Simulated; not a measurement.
# NaBe2As2, PBE with spin-orbit coupling: a self-consistent calculation at fixed positions

Program: an electronic-structure code (development build), plane waves with its own PAW datasets. The cell is a crystal's, with a point defect. It was generated, and needn't be a real material.

## Input

Lengths are in Å, energies in eV and positions fractional. Keys for the starting density, mixing and convergence are left out.

```yaml
crystal:
  lattice:
    - [3.771551, 0.018378, -0.011108]
    - [-1.869859, 3.279024, 0.028751]
    - [-0.02602, 0.062744, 8.806609]
  atoms:
    - { symbol: Na, position: [0.007519, 0.004406, 0.499308] }
    - { symbol: Be, position: [0.334392, 0.67137, 0.750919] }
    - { symbol: Be, position: [0.665245, 0.338356, 0.248504] }
    - { symbol: As, position: [0.321955, 0.643258, 0.2501] }
    - { symbol: As, position: [0.659451, 0.326198, 0.75269] }
kpoints:
  mp_grid: { grid: [6, 6, 2], shift: [0.0, 0.0, 0.0] }
magnetization:
  noncollinear: true
  spin_orbit: true
scf:
  occupations: { method: fermi_dirac }
hamiltonian:
  pseudopotentials: { kind: paw_fr }
  xc: pbe
basis:
  ecutwfc: 420
```

## Result

- Free energy: -11384.7094 eV per cell, -2276.9419 eV per atom (its zero depends on the PAW datasets)
- Energy extrapolated to zero smearing: -11384.6596 eV per cell
- Valence electrons: 43
- k-points at the start of the run: 40
- Spin: spinor wavefunctions, with every site's spin moment under 0.01 μB

Electrons near each atom are the smooth valence density's integral over a sphere (radii in Å: Na 1.40, Be 1.31, As 1.40). The spheres may overlap, only waves up to 11 Å⁻¹ are summed, and the values aren't ionic charges.

| Atom | Electrons |
|---|---|
| Na 1 | 8.31 |
| Be 2 | 2.06 |
| Be 3 | 2.07 |
| As 4 | 14.22 |
| As 5 | 14.20 |

Long-wave Fourier components of the smooth valence density, as its integral over the cell times exp(-iG·r), in electrons:

| h k l | d, Å | Re | Im |
|---|---|---|---|
| 0 0 1 | 8.806 | -8.24 | -0.04 |
| 0 0 2 | 4.403 | -19.2 | 0.49 |
| 0 1 0 | 3.288 | -5.32 | -1.28 |
| 1 0 0 | 3.285 | -4.17 | -0.94 |
| 1 -1 0 | 3.258 | -3.62 | 0.22 |
| 0 1 1 | 3.095 | 9.42 | 1.72 |
| 1 0 1 | 3.080 | -23.6 | -0.61 |
| 1 0 -1 | 3.076 | 10.1 | 1.55 |
| 1 -1 -1 | 3.068 | -23.8 | 0.73 |
| 0 1 -1 | 3.066 | -22.8 | -1.64 |
| 1 -1 1 | 3.043 | 10.3 | -0.77 |
| 0 0 3 | 2.935 | -6.91 | -0.08 |
| 0 1 2 | 2.652 | 16.9 | 0.67 |
| 1 0 2 | 2.635 | 15.4 | 0.11 |

This state isn't known to be the ground state.
